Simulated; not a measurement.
# Li4Ge4S4, r2SCAN: a self-consistent calculation at fixed positions

Program: an electronic-structure code (development build), plane waves with its own PAW datasets. The cell is a known structure type with other elements put in, at an estimated volume. It was generated, and needn't be a real material.

## Input

Lengths are in Å, energies in eV and positions fractional. Keys for the starting density, mixing and convergence are left out.

```yaml
crystal:
  lattice:
    - [-4.502079, 4.523971, 0.0]
    - [4.502079, 0.0, 5.652668]
    - [4.502079, 4.523971, 0.0]
  atoms:
    - { symbol: Li, position: [0.478, 0.956, 0.772] }
    - { symbol: Li, position: [0.772, 0.544, 0.478] }
    - { symbol: Li, position: [0.522, 0.044, 0.228] }
    - { symbol: Li, position: [0.228, 0.456, 0.522] }
    - { symbol: Ge, position: [0.0, 0.0, 0.0] }
    - { symbol: Ge, position: [0.0, 0.0, 0.5] }
    - { symbol: Ge, position: [0.5, 0.5, 0.0] }
    - { symbol: Ge, position: [0.0, 0.5, 0.0] }
    - { symbol: S, position: [0.4122, 0.25, 0.4122] }
    - { symbol: S, position: [0.8378, 0.25, 0.8378] }
    - { symbol: S, position: [0.5878, 0.75, 0.5878] }
    - { symbol: S, position: [0.1622, 0.75, 0.1622] }
kpoints:
  mp_grid: { grid: [3, 3, 3], shift: [0.0, 0.0, 0.0] }
magnetization:
  spin_polarized: false
scf:
  occupations: { method: fermi_dirac, width: 0.1325 }
  lower_state_search: "off"
hamiltonian:
  pseudopotentials: { kind: paw }
  xc: r2scan
basis:
  ecutwfc: 500
```

## Result

- Free energy: -21658.7520 eV per cell, -1804.8960 eV per atom (its zero depends on the PAW datasets)
- Energy extrapolated to zero smearing: -21658.6084 eV per cell
- Valence electrons: 92
- k-points at the start of the run: 8
- Spin: not polarised

Electrons near each atom are the smooth valence density's integral over a sphere (radii in Å: Li 1.40, Ge 1.40, S 1.32). The spheres may overlap, only waves up to 11 Å⁻¹ are summed, and the values aren't ionic charges.

| Atom | Electrons |
|---|---|
| Li 1 | 2.69 |
| Li 2 | 2.69 |
| Li 3 | 2.69 |
| Li 4 | 2.69 |
| Ge 5 | 12.80 |
| Ge 6 | 12.80 |
| Ge 7 | 12.80 |
| Ge 8 | 12.80 |
| S 9 | 5.49 |
| S 10 | 5.49 |
| S 11 | 5.49 |
| S 12 | 5.49 |

Long-wave Fourier components of the smooth valence density, as its integral over the cell times exp(-iG·r), in electrons:

| h k l | d, Å | Re | Im |
|---|---|---|---|
| 0 0 1 | 5.558 | 17.3 | 0.00 |
| 0 1 1 | 5.558 | -17.3 | 0.00 |
| 1 0 0 | 5.558 | 17.3 | 0.00 |
| 1 -1 0 | 5.558 | 17.3 | 0.00 |
| 1 1 1 | 3.532 | 14.0 | 0.00 |
| 1 -1 1 | 3.532 | -14.0 | 0.00 |
| 1 0 -1 | 3.522 | 11.3 | 0.00 |
| 1 -2 -1 | 3.522 | -11.3 | 0.00 |
| 0 1 -1 | 3.245 | -17.0 | 0.00 |
| 0 2 1 | 3.245 | 17.0 | 0.00 |
| 1 1 0 | 3.245 | 17.0 | 0.00 |
| 1 -2 0 | 3.245 | 17.0 | 0.00 |
| 0 1 2 | 3.191 | 2.80 | 0.00 |
| 2 -1 0 | 3.191 | -2.80 | 0.00 |

This state isn't known to be the ground state.
